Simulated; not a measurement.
# O8B4S2La2, a composed functional: a self-consistent calculation at fixed positions

Program: an electronic-structure code (development build), plane waves with its own PAW datasets. The cell is a known structure type with other elements put in, then strained and with its atoms displaced. It was generated, and needn't be a real material.

## Input

Lengths are in Å, energies in eV and positions fractional. Keys for the starting density, mixing and convergence are left out.

```yaml
crystal:
  lattice:
    - [4.231396, 0.06503, 0.00658]
    - [2.129129, 6.299489, -0.009718]
    - [0.139138, 1.130041, 8.079093]
  atoms:
    - { symbol: O, position: [0.53962, 0.637131, 0.189303] }
    - { symbol: O, position: [0.506853, 0.362821, 0.814102] }
    - { symbol: B, position: [0.440015, 0.428219, 0.162828] }
    - { symbol: B, position: [0.492296, 0.591184, 0.797245] }
    - { symbol: O, position: [0.65262, 0.225863, 0.213484] }
    - { symbol: O, position: [0.3638, 0.777925, 0.80074] }
    - { symbol: B, position: [0.848893, 0.641344, 0.154393] }
    - { symbol: B, position: [0.171993, 0.359089, 0.853051] }
    - { symbol: O, position: [0.113838, 0.464094, 0.167926] }
    - { symbol: O, position: [0.875747, 0.539931, 0.804064] }
    - { symbol: O, position: [0.835999, 0.872238, 0.086332] }
    - { symbol: O, position: [0.16947, 0.157479, 0.922989] }
    - { symbol: S, position: [0.86553, 0.806537, 0.460125] }
    - { symbol: S, position: [0.108443, 0.190474, 0.538901] }
    - { symbol: La, position: [0.22059, 0.023625, 0.230513] }
    - { symbol: La, position: [0.782009, 0.986293, 0.75571] }
kpoints:
  mp_grid: { grid: [5, 3, 3], shift: [0.5, 0.5, 0.5] }
magnetization:
  spin_polarized: false
scf:
  occupations: { method: fermi_dirac }
  lower_state_search: "off"
hamiltonian:
  pseudopotentials: { kind: paw }
  xc:
    exchange: { pbe: { weight: 1.0, kappa: 1.188, mu: 0.2599 } }
    correlation: pbesol
basis:
  ecutwfc: 420
```

## Result

- Free energy: -19685.5013 eV per cell, -1230.3438 eV per atom (its zero depends on the PAW datasets)
- Energy extrapolated to zero smearing: -19685.3926 eV per cell
- Valence electrons: 94
- k-points at the start of the run: 23
- Spin: not polarised

Electrons near each atom are the smooth valence density's integral over a sphere (radii in Å: O 0.95, B 1.15, S 1.32, La 1.40). The spheres may overlap, only waves up to 11 Å⁻¹ are summed, and the values aren't ionic charges.

| Atom | Electrons |
|---|---|
| O 1 | 5.96 |
| O 2 | 5.93 |
| B 3 | 4.89 |
| B 4 | 5.36 |
| O 5 | 5.89 |
| O 6 | 6.08 |
| B 7 | 5.15 |
| B 8 | 4.78 |
| O 9 | 6.16 |
| O 10 | 5.92 |
| O 11 | 5.72 |
| O 12 | 5.85 |
| S 13 | 5.16 |
| S 14 | 5.20 |
| La 15 | 8.19 |
| La 16 | 8.19 |

Long-wave Fourier components of the smooth valence density, as its integral over the cell times exp(-iG·r), in electrons:

| h k l | d, Å | Re | Im |
|---|---|---|---|
| 0 0 1 | 8.081 | 18.6 | 0.16 |
| 0 1 0 | 6.208 | 3.82 | -0.80 |
| 0 1 1 | 5.283 | -5.47 | -1.56 |
| 0 1 -1 | 4.628 | -5.33 | 0.04 |
| 0 0 2 | 4.041 | -25.6 | -2.00 |
| 1 1 0 | 4.023 | -2.73 | -0.84 |
| 1 0 0 | 3.986 | 2.61 | 1.67 |
| 1 1 1 | 3.693 | -0.18 | 0.92 |
| 0 1 2 | 3.619 | 9.87 | -1.05 |
| 1 0 -1 | 3.613 | -2.02 | -0.91 |
| 1 0 1 | 3.538 | -3.47 | -2.17 |
| 1 1 -1 | 3.516 | -2.29 | -0.72 |
| 0 1 -2 | 3.193 | 3.89 | -0.76 |
| 0 2 0 | 3.104 | 0.70 | -0.40 |

This state isn't known to be the ground state.
